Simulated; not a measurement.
# CsAs, a composed functional: a self-consistent calculation at fixed positions

Program: an electronic-structure code (development build), plane waves with its own PAW datasets. The cell is a known structure type with other elements put in, at an estimated volume. It was generated, and needn't be a real material.

## Input

Lengths are in Å, energies in eV and positions fractional. Keys for the starting density, mixing and convergence are left out.

```yaml
crystal:
  lattice:
    - [4.048588, 0.0, 0.0]
    - [0.0, 4.048588, 0.0]
    - [0.0, 0.0, 4.048588]
  atoms:
    - { symbol: Cs, position: [0.0, 0.0, 0.0] }
    - { symbol: As, position: [0.5, 0.5, 0.5] }
kpoints:
  mp_grid: { grid: [3, 3, 3], shift: [0, 0, 0] }
magnetization:
  spin_polarized: false
scf:
  occupations: { method: fermi_dirac }
hamiltonian:
  pseudopotentials: { kind: paw }
  xc: { exchange: pbe, correlation: pbe, exx: { coeff: 0.206 } }
basis:
  ecutwfc: 420
```

## Result

The hybrid ran on the mesh above. Its free energy and density were then corrected to a 5×5×5 mesh, by adding the change that a PBE run showed between the two meshes.

- Free energy: -10530.1414 eV per cell, -5265.0707 eV per atom (its zero depends on the PAW datasets)
- Valence electrons: 24
- k-points at the start of the run: 4
- Spin: not polarised

Electrons near each atom are the smooth valence density's integral over a sphere (radii in Å: Cs 1.40, As 1.40). The spheres may overlap, only waves up to 11 Å⁻¹ are summed, and the values aren't ionic charges.

| Atom | Electrons |
|---|---|
| Cs 1 | 6.74 |
| As 2 | 13.68 |

Long-wave Fourier components of the smooth valence density, as its integral over the cell times exp(-iG·r), in electrons:

| h k l | d, Å | Re | Im |
|---|---|---|---|
| 0 0 1 | 4.049 | -7.07 | 0.00 |
| 0 1 0 | 4.049 | -7.07 | 0.00 |
| 1 0 0 | 4.049 | -7.07 | 0.00 |
| 0 1 1 | 2.863 | 12.3 | 0.00 |
| 0 1 -1 | 2.863 | 12.3 | 0.00 |
| 1 0 1 | 2.863 | 12.3 | 0.00 |
| 1 0 -1 | 2.863 | 12.3 | 0.00 |
| 1 1 0 | 2.863 | 12.3 | 0.00 |
| 1 -1 0 | 2.863 | 12.3 | 0.00 |
| 1 1 1 | 2.337 | -6.70 | 0.00 |
| 1 1 -1 | 2.337 | -6.70 | 0.00 |
| 1 -1 1 | 2.337 | -6.70 | 0.00 |
| 1 -1 -1 | 2.337 | -6.70 | 0.00 |
| 0 0 2 | 2.024 | 7.91 | 0.00 |

This state isn't known to be the ground state.
